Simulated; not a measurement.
# Sr2H2Br2, HSE06: a self-consistent calculation at fixed positions

Program: an electronic-structure code (development build), plane waves with its own PAW datasets. The cell is strained, with displaced atoms. It was generated, and needn't be a real material.

## Input

Lengths are in Å, energies in eV and positions fractional. Keys for the starting density, mixing and convergence are left out.

```yaml
crystal:
  lattice:
    - [4.316638, -0.013313, -0.007299]
    - [-0.013313, 4.299767, -0.043779]
    - [-0.012508, -0.075023, 7.320583]
  atoms:
    - { symbol: Sr, position: [0.019849, 0.498275, 0.159565] }
    - { symbol: Sr, position: [0.483145, 0.9846, 0.828541] }
    - { symbol: H, position: [0.965218, 0.989532, 0.991563] }
    - { symbol: H, position: [0.478852, 0.497737, 0.989755] }
    - { symbol: Br, position: [0.978559, 0.477178, 0.70229] }
    - { symbol: Br, position: [0.460418, 0.97812, 0.309324] }
kpoints:
  mp_grid: { grid: [3, 3, 2], shift: [0, 0, 0] }
magnetization:
  spin_polarized: false
scf:
  occupations: { method: fermi_dirac }
hamiltonian:
  pseudopotentials: { kind: paw }
  xc: hse06
basis:
  ecutwfc: 420
```

## Result

The hybrid ran on the mesh above. Its free energy and density were then corrected to a 4×4×3 mesh, by adding the change that a PBE run showed between the two meshes.

- Free energy: -12704.0264 eV per cell, -2117.3377 eV per atom (its zero depends on the PAW datasets)
- Valence electrons: 36
- k-points at the start of the run: 10
- Spin: not polarised

Electrons near each atom are the smooth valence density's integral over a sphere (radii in Å: Sr 1.40, H 0.66, Br 1.40). The spheres may overlap, only waves up to 11 Å⁻¹ are summed, and the values aren't ionic charges.

| Atom | Electrons |
|---|---|
| Sr 1 | 8.00 |
| Sr 2 | 8.00 |
| H 3 | 0.67 |
| H 4 | 0.67 |
| Br 5 | 6.15 |
| Br 6 | 6.15 |

Long-wave Fourier components of the smooth valence density, as the integral over the cell of the density times exp(-iG·r), in electrons:

| h k l | d, Å | Re | Im |
|---|---|---|---|
| 0 0 1 | 7.319 | 6.58 | 0.59 |
| 1 0 0 | 4.317 | 0.08 | -1.94 |
| 0 1 0 | 4.299 | -0.03 | 0.58 |
| 0 1 -1 | 3.740 | -1.20 | -2.07 |
| 1 0 -1 | 3.724 | 2.12 | 1.99 |
| 1 0 1 | 3.712 | -0.94 | -2.77 |
| 0 1 1 | 3.674 | -0.13 | 2.58 |
| 0 0 2 | 3.660 | -9.70 | 0.25 |
| 1 -1 0 | 3.056 | -13.6 | 0.51 |
| 1 1 0 | 3.037 | -13.1 | -1.98 |
| 1 -1 1 | 2.832 | -0.86 | 0.43 |
| 1 1 -1 | 2.822 | -2.09 | 0.92 |
| 0 1 -2 | 2.815 | 0.51 | -10.7 |
| 1 -1 -1 | 2.808 | -1.32 | 0.79 |

This state isn't known to be the ground state.
